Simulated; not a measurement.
# BiO2, PBE: a self-consistent calculation at fixed positions

Program: an electronic-structure code (development build), plane waves with its own PAW datasets. The cell is a known structure type with other elements put in, at an estimated volume. It was generated, and needn't be a real material.

## Input

Lengths are in Å, energies in eV and positions fractional. Keys for the starting density, mixing and convergence are left out.

```yaml
crystal:
  lattice:
    - [0.0, 2.782917, 2.782917]
    - [2.782917, 0.0, 2.782917]
    - [2.782917, 2.782917, 0.0]
  atoms:
    - { symbol: Bi, position: [0.0, 0.0, 0.0] }
    - { symbol: O, position: [0.25, 0.25, 0.25] }
    - { symbol: O, position: [0.75, 0.75, 0.75] }
kpoints:
  mp_grid: { grid: [6, 6, 6], shift: [0.0, 0.0, 0.0] }
magnetization:
  spin_polarized: false
scf:
  occupations: { method: cold, width: 0.097 }
  lower_state_search: "off"
hamiltonian:
  pseudopotentials: { kind: paw }
  xc: pbe
basis:
  ecutwfc: 420
```

## Result

- Free energy: -13529.0232 eV per cell, -4509.6744 eV per atom (its zero depends on the PAW datasets)
- Energy extrapolated to zero smearing: -13529.0236 eV per cell
- Valence electrons: 27
- k-points at the start of the run: 16
- Spin: not polarised

Electrons near each atom are the smooth valence density's integral over a sphere (radii in Å: Bi 1.40, O 0.95). The spheres may overlap, only waves up to 11 Å⁻¹ are summed, and the values aren't ionic charges.

| Atom | Electrons |
|---|---|
| Bi 1 | 12.56 |
| O 2 | 5.56 |
| O 3 | 5.56 |

Long-wave Fourier components of the smooth valence density, as its integral over the cell times exp(-iG·r), in electrons:

| h k l | d, Å | Re | Im |
|---|---|---|---|
| 0 0 1 | 3.213 | 8.38 | 0.00 |
| 0 1 0 | 3.213 | 8.38 | 0.00 |
| 1 0 0 | 3.213 | 8.38 | 0.00 |
| 1 1 1 | 3.213 | 8.38 | 0.00 |
| 0 1 1 | 2.783 | -1.32 | 0.00 |
| 1 0 1 | 2.783 | -1.32 | 0.00 |
| 1 1 0 | 2.783 | -1.32 | 0.00 |
| 0 1 -1 | 1.968 | 10.2 | 0.00 |
| 1 0 -1 | 1.968 | 10.2 | 0.00 |
| 1 1 2 | 1.968 | 10.2 | 0.00 |
| 1 2 1 | 1.968 | 10.2 | 0.00 |
| 1 -1 0 | 1.968 | 10.2 | 0.00 |
| 2 1 1 | 1.968 | 10.2 | 0.00 |
| 0 1 2 | 1.678 | 3.06 | 0.00 |

This state isn't known to be the ground state.
